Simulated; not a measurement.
# Si2As2Pb2, HSE06: a self-consistent calculation at fixed positions

Program: an electronic-structure code (development build), plane waves with its own PAW datasets. The cell is a known structure type with other elements put in, at an estimated volume. It was generated, and needn't be a real material.

## Input

Lengths are in Å, energies in eV and positions fractional. Keys for the starting density, mixing and convergence are left out.

```yaml
crystal:
  lattice:
    - [3.774022, 0.0, 0.0]
    - [0.0, 3.774022, 0.0]
    - [0.0, 0.0, 8.474561]
  atoms:
    - { symbol: Si, position: [0.0, 0.0, 0.0] }
    - { symbol: Si, position: [0.5, 0.5, 0.0] }
    - { symbol: As, position: [0.5, 0.0, 0.609] }
    - { symbol: As, position: [0.0, 0.5, 0.391] }
    - { symbol: Pb, position: [0.5, 0.0, 0.256] }
    - { symbol: Pb, position: [0.0, 0.5, 0.744] }
kpoints:
  mp_grid: { grid: [3, 3, 1], shift: [0, 0, 0] }
magnetization:
  spin_polarized: false
scf:
  occupations: { method: fermi_dirac }
hamiltonian:
  pseudopotentials: { kind: paw }
  xc: hse06
basis:
  ecutwfc: 420
```

## Result

The hybrid ran on the mesh above. Its free energy and density were then corrected to a 5×5×2 mesh, by adding the change that a PBE run showed between the two meshes.

- Free energy: -34803.0167 eV per cell, -5800.5028 eV per atom (its zero depends on the PAW datasets)
- Valence electrons: 66
- k-points at the start of the run: 3
- Spin: not polarised

Electrons near each atom are the smooth valence density's integral over a sphere (radii in Å: Si 1.40, As 1.40, Pb 1.40). The spheres may overlap, only waves up to 11 Å⁻¹ are summed, and the values aren't ionic charges.

| Atom | Electrons |
|---|---|
| Si 1 | 3.25 |
| Si 2 | 3.25 |
| As 3 | 13.88 |
| As 4 | 13.88 |
| Pb 5 | 12.14 |
| Pb 6 | 12.14 |

Long-wave Fourier components of the smooth valence density, as its integral over the cell times exp(-iG·r), in electrons:

| h k l | d, Å | Re | Im |
|---|---|---|---|
| 0 0 1 | 8.475 | -16.0 | 0.00 |
| 0 0 2 | 4.237 | -10.8 | 0.00 |
| 0 1 1 | 3.448 | 0.00 | -3.25 |
| 0 1 -1 | 3.448 | 0.00 | 3.25 |
| 1 0 1 | 3.448 | 0.00 | 3.25 |
| 1 0 -1 | 3.448 | 0.00 | -3.25 |
| 0 0 3 | 2.825 | 12.3 | 0.00 |
| 0 1 2 | 2.818 | 0.00 | -17.7 |
| 0 1 -2 | 2.818 | 0.00 | 17.7 |
| 1 0 2 | 2.818 | 0.00 | 17.7 |
| 1 0 -2 | 2.818 | 0.00 | -17.7 |
| 1 1 0 | 2.669 | -30.2 | 0.00 |
| 1 -1 0 | 2.669 | -30.2 | 0.00 |
| 1 1 1 | 2.545 | 15.2 | 0.00 |

This state isn't known to be the ground state.
